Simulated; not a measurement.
# NaScTe2, a composed functional: a self-consistent calculation at fixed positions

Program: an electronic-structure code (development build), plane waves with its own PAW datasets. The cell is strained, with displaced atoms. It was generated, and needn't be a real material.

## Input

Lengths are in Å, energies in eV and positions fractional. Keys for the starting density, mixing and convergence are left out.

```yaml
crystal:
  lattice:
    - [4.1324, 0.009381, -0.001203]
    - [-2.058076, 3.566047, 0.008893]
    - [-2.065633, 1.202589, 7.435805]
  atoms:
    - { symbol: Na, position: [0.049274, 0.885868, 0.973731] }
    - { symbol: Sc, position: [0.540501, 0.551637, 0.476586] }
    - { symbol: Te, position: [0.260141, 0.68513, 0.728362] }
    - { symbol: Te, position: [0.699335, 0.275128, 0.284974] }
kpoints:
  mp_grid: { grid: [5, 5, 3], shift: [0.0, 0.5, 0.0] }
magnetization:
  spin_polarized: false
scf:
  occupations: { method: methfessel_paxton, width: 0.0144 }
  lower_state_search: "off"
hamiltonian:
  pseudopotentials: { kind: paw }
  xc: { exchange: r2scan, correlation: pbesol }
basis:
  ecutwfc: 500
```

## Result

- Free energy: -17648.0706 eV per cell, -4412.0176 eV per atom (its zero depends on the PAW datasets)
- Energy extrapolated to zero smearing: -17648.0706 eV per cell
- Valence electrons: 52
- k-points at the start of the run: 38
- Spin: not polarised

Electrons near each atom are the smooth valence density's integral over a sphere (radii in Å: Na 1.40, Sc 1.40, Te 1.40). The spheres may overlap, only waves up to 11 Å⁻¹ are summed, and the values aren't ionic charges.

| Atom | Electrons |
|---|---|
| Na 1 | 8.30 |
| Sc 2 | 9.56 |
| Te 3 | 14.29 |
| Te 4 | 14.40 |

Long-wave Fourier components of the smooth valence density, as its integral over the cell times exp(-iG·r), in electrons:

| h k l | d, Å | Re | Im |
|---|---|---|---|
| 0 0 1 | 7.432 | -6.53 | 0.23 |
| 0 0 2 | 3.716 | -7.11 | 6.21 |
| 1 0 0 | 3.539 | -4.23 | -0.86 |
| 1 -1 -1 | 3.526 | 8.63 | -5.42 |
| 0 1 0 | 3.523 | -7.36 | 6.14 |
| 1 0 -1 | 3.410 | -6.76 | -9.24 |
| 0 1 1 | 3.405 | -7.52 | 2.62 |
| 1 -1 0 | 3.397 | -8.20 | -5.55 |
| 1 0 1 | 3.017 | 31.8 | -0.02 |
| 1 -1 -2 | 3.010 | 20.1 | -6.76 |
| 0 1 -1 | 3.000 | 29.8 | 3.75 |
| 0 1 2 | 2.794 | 7.86 | 6.25 |
| 1 0 -2 | 2.791 | 9.14 | 1.16 |
| 1 -1 1 | 2.783 | -6.67 | -5.95 |

This state isn't known to be the ground state.
